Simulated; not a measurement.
# Sc12Rh2Te4, a composed functional: a self-consistent calculation at fixed positions

Program: an electronic-structure code (development build), plane waves with its own PAW datasets. The cell is disordered. It was generated, and needn't be a real material.

## Input

Lengths are in Å, energies in eV and positions fractional. Keys for the starting density, mixing and convergence are left out.

```yaml
crystal:
  lattice:
    - [7.277539, 0.16117, -1.380941]
    - [-0.201634, 7.664519, -0.144866]
    - [-1.205272, 0.44463, 7.547234]
  atoms:
    - { symbol: Sc, position: [0.281119, 0.030752, 0.123871] }
    - { symbol: Sc, position: [0.063615, 0.706687, 0.997602] }
    - { symbol: Sc, position: [0.486431, 0.205716, 0.848021] }
    - { symbol: Sc, position: [0.879672, 0.083591, 0.215832] }
    - { symbol: Sc, position: [0.234422, 0.704334, 0.443503] }
    - { symbol: Sc, position: [0.869447, 0.091669, 0.823628] }
    - { symbol: Sc, position: [0.572415, 0.836582, 0.015012] }
    - { symbol: Sc, position: [0.218072, 0.385222, 0.233452] }
    - { symbol: Sc, position: [0.190262, 0.9299, 0.732531] }
    - { symbol: Sc, position: [0.598832, 0.228737, 0.459093] }
    - { symbol: Sc, position: [0.901002, 0.471885, 0.683841] }
    - { symbol: Sc, position: [0.578641, 0.607922, 0.346495] }
    - { symbol: Rh, position: [0.804505, 0.893763, 0.506092] }
    - { symbol: Rh, position: [0.109435, 0.253818, 0.531926] }
    - { symbol: Te, position: [0.389962, 0.513766, 0.981292] }
    - { symbol: Te, position: [0.525922, 0.923415, 0.643298] }
    - { symbol: Te, position: [0.761028, 0.423649, 0.076251] }
    - { symbol: Te, position: [0.547935, 0.543401, 0.724584] }
kpoints:
  mp_grid: { grid: [3, 3, 3], shift: [0.0, 0.5, 0.0] }
magnetization:
  spin_polarized: false
scf:
  occupations: { method: fermi_dirac }
  lower_state_search: "off"
hamiltonian:
  pseudopotentials: { kind: paw }
  xc:
    exchange: { pbe: { weight: 1.0, kappa: 0.956, mu: 0.2142 } }
    correlation: lyp
basis:
  ecutwfc: 420
```

## Result

- Free energy: -66327.5330 eV per cell, -3684.8629 eV per atom (its zero depends on the PAW datasets)
- Energy extrapolated to zero smearing: -66327.1908 eV per cell
- Valence electrons: 230
- k-points at the start of the run: 14
- Spin: not polarised

Electrons near each atom are the smooth valence density's integral over a sphere (radii in Å: Sc 1.40, Rh 1.40, Te 1.40). The spheres may overlap, only waves up to 11 Å⁻¹ are summed, and the values aren't ionic charges.

| Atom | Electrons |
|---|---|
| Sc 1 | 9.58 |
| Sc 2 | 9.61 |
| Sc 3 | 9.83 |
| Sc 4 | 9.58 |
| Sc 5 | 9.63 |
| Sc 6 | 9.67 |
| Sc 7 | 9.72 |
| Sc 8 | 9.71 |
| Sc 9 | 9.75 |
| Sc 10 | 9.63 |
| Sc 11 | 9.59 |
| Sc 12 | 9.72 |
| Rh 13 | 16.21 |
| Rh 14 | 16.10 |
| Te 15 | 14.55 |
| Te 16 | 14.49 |
| Te 17 | 14.39 |
| Te 18 | 14.52 |

Long-wave Fourier components of the smooth valence density, as its integral over the cell times exp(-iG·r), in electrons:

| h k l | d, Å | Re | Im |
|---|---|---|---|
| 0 1 0 | 7.660 | -1.95 | -2.82 |
| 0 0 1 | 7.200 | -4.77 | 18.7 |
| 1 0 0 | 6.975 | -20.2 | 7.96 |
| 1 0 -1 | 6.154 | -3.98 | 5.37 |
| 0 1 1 | 5.371 | -22.7 | 9.04 |
| 1 1 0 | 5.196 | 14.0 | -8.70 |
| 0 1 -1 | 5.130 | -12.3 | -7.83 |
| 1 -1 0 | 5.119 | 12.1 | 18.0 |
| 1 -1 -1 | 4.860 | -14.6 | -14.8 |
| 1 1 -1 | 4.737 | 11.4 | 0.88 |
| 1 0 1 | 4.332 | -14.3 | -17.0 |
| 1 1 1 | 3.832 | 20.9 | -1.55 |
| 0 2 0 | 3.830 | 22.4 | 8.67 |
| 1 0 -2 | 3.757 | -0.75 | 10.1 |

This state isn't known to be the ground state.
